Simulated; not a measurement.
# Pr2Zn2AlC, r2SCAN +U: a self-consistent calculation at fixed positions

Program: an electronic-structure code (development build), plane waves with its own PAW datasets. The cell is a known structure type with other elements put in, at an estimated volume. It was generated, and needn't be a real material.

## Input

Lengths are in Å, energies in eV and positions fractional. Keys for the starting density, mixing and convergence are left out.

```yaml
crystal:
  lattice:
    - [-2.117921, 3.136718, 4.536423]
    - [4.235842, 0.0, 0.0]
    - [2.117921, 3.136718, -4.536423]
  atoms:
    - { symbol: Pr, position: [0.19019, 0.69019, 0.80981] }
    - { symbol: Pr, position: [0.80981, 0.30981, 0.19019] }
    - { symbol: Zn, position: [0.29263, 0.0, 0.29263] }
    - { symbol: Zn, position: [0.70737, 0.0, 0.70737] }
    - { symbol: Al, position: [0.5, 0.5, 0.5] }
    - { symbol: C, position: [0.0, 0.0, 0.0] }
kpoints:
  mp_grid: { grid: [4, 5, 4], shift: [0.5, 0.0, 0.5] }
magnetization:
  spin_polarized: false
scf:
  occupations: { method: fermi_dirac, width: 0.1021 }
hamiltonian:
  pseudopotentials: { kind: paw }
  xc: r2scan
  hubbard:
    projectors: all-electron-ortho-atomic
    sites: [{ species: Zn, l: d, u_eff: 7.26 }]
basis:
  ecutwfc: 500
```

## Result

- Free energy: -21338.1568 eV per cell, -3556.3595 eV per atom (its zero depends on the PAW datasets)
- Energy extrapolated to zero smearing: -21337.8070 eV per cell
- Valence electrons: 57
- k-points at the start of the run: 26
- Spin: not polarised

Electrons near each atom are the smooth valence density's integral over a sphere (radii in Å: Pr 1.40, Zn 1.40, Al 1.40, C 1.06). The spheres may overlap, only waves up to 11 Å⁻¹ are summed, and the values aren't ionic charges.

| Atom | Electrons |
|---|---|
| Pr 1 | 10.37 |
| Pr 2 | 10.37 |
| Zn 3 | 11.93 |
| Zn 4 | 11.93 |
| Al 5 | 2.22 |
| C 6 | 3.84 |

Eigenvalues of the Hubbard occupation matrices (for one spin):

- Zn 3 3d: 0.98 0.99 0.99 0.99 1.00
- Zn 4 3d: 0.98 0.99 0.99 0.99 1.00

Long-wave Fourier components of the smooth valence density, as its integral over the cell times exp(-iG·r), in electrons:

| h k l | d, Å | Re | Im |
|---|---|---|---|
| 0 0 1 | 5.160 | 2.97 | 0.00 |
| 1 0 0 | 5.160 | 2.97 | 0.00 |
| 1 0 -1 | 4.536 | 12.5 | 0.00 |
| 0 1 0 | 3.838 | 15.4 | 0.00 |
| 1 -1 -1 | 3.838 | 15.4 | 0.00 |
| 0 1 1 | 3.510 | -14.7 | 0.00 |
| 1 -1 0 | 3.510 | -14.7 | 0.00 |
| 1 0 1 | 3.137 | 0.17 | 0.00 |
| 0 1 -1 | 2.776 | 5.43 | 0.00 |
| 1 1 0 | 2.776 | 5.43 | 0.00 |
| 1 -1 -2 | 2.776 | 5.43 | 0.00 |
| 2 -1 -1 | 2.776 | 5.43 | 0.00 |
| 1 0 -2 | 2.724 | -11.0 | 0.00 |
| 2 0 -1 | 2.724 | -11.0 | 0.00 |

This state isn't known to be the ground state.
